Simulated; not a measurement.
# F6VK2, a composed functional: a self-consistent calculation at fixed positions

Program: an electronic-structure code (development build), plane waves with its own PAW datasets. The cell is a known structure type with other elements put in, at an estimated volume. It was generated, and needn't be a real material.

## Input

Lengths are in Å, energies in eV and positions fractional. Keys for the starting density, mixing and convergence are left out.

```yaml
crystal:
  lattice:
    - [5.74842, 0.0, 0.0]
    - [-2.87421, 4.978283, 0.0]
    - [0.0, 0.0, 4.683227]
  atoms:
    - { symbol: F, position: [0.156, 0.844, 0.244] }
    - { symbol: F, position: [0.156, 0.312, 0.244] }
    - { symbol: F, position: [0.688, 0.844, 0.244] }
    - { symbol: F, position: [0.844, 0.156, 0.756] }
    - { symbol: F, position: [0.312, 0.156, 0.756] }
    - { symbol: F, position: [0.844, 0.688, 0.756] }
    - { symbol: V, position: [0.0, 0.0, 0.0] }
    - { symbol: K, position: [0.3333, 0.6667, 0.7] }
    - { symbol: K, position: [0.6667, 0.3333, 0.3] }
kpoints:
  mp_grid: { grid: [2, 2, 3], shift: [0, 0, 0] }
magnetization:
  spin_polarized: false
scf:
  occupations: { method: gaussian, width: 0.1806 }
hamiltonian:
  pseudopotentials: { kind: paw }
  xc: { exchange: pbe, correlation: pbe, exx: { coeff: 0.223 } }
basis:
  ecutwfc: 420
```

## Result

The hybrid ran on the mesh above. Its free energy and density were then corrected to a 4×4×4 mesh, by adding the change that a PBE run showed between the two meshes.

- Free energy: -10847.2632 eV per cell, -1205.2515 eV per atom (its zero depends on the PAW datasets)
- Valence electrons: 73
- k-points at the start of the run: 6
- Spin: not polarised

Electrons near each atom are the smooth valence density's integral over a sphere (radii in Å: F 0.96, V 1.40, K 1.40). The spheres may overlap, only waves up to 11 Å⁻¹ are summed, and the values aren't ionic charges.

| Atom | Electrons |
|---|---|
| F 1 | 6.71 |
| F 2 | 6.72 |
| F 3 | 6.72 |
| F 4 | 6.71 |
| F 5 | 6.72 |
| F 6 | 6.72 |
| V 7 | 12.87 |
| K 8 | 7.81 |
| K 9 | 7.81 |

Long-wave Fourier components of the smooth valence density, as its integral over the cell times exp(-iG·r), in electrons:

| h k l | d, Å | Re | Im |
|---|---|---|---|
| 0 1 0 | 4.978 | 13.0 | 0.00 |
| 1 0 0 | 4.978 | 13.0 | 0.00 |
| 1 -1 0 | 4.978 | 13.0 | 0.00 |
| 0 0 1 | 4.683 | 7.39 | 0.00 |
| 0 1 1 | 3.411 | 10.0 | 0.00 |
| 0 1 -1 | 3.411 | 11.4 | 0.00 |
| 1 0 1 | 3.411 | 11.4 | 0.00 |
| 1 0 -1 | 3.411 | 10.0 | 0.00 |
| 1 -1 1 | 3.411 | 10.1 | 0.00 |
| 1 -1 -1 | 3.411 | 11.3 | 0.00 |
| 1 1 0 | 2.874 | 7.16 | 0.00 |
| 1 -2 0 | 2.874 | 7.11 | 0.00 |
| 2 -1 0 | 2.874 | 7.11 | 0.00 |
| 0 2 0 | 2.489 | -11.6 | 0.00 |

This state isn't known to be the ground state.
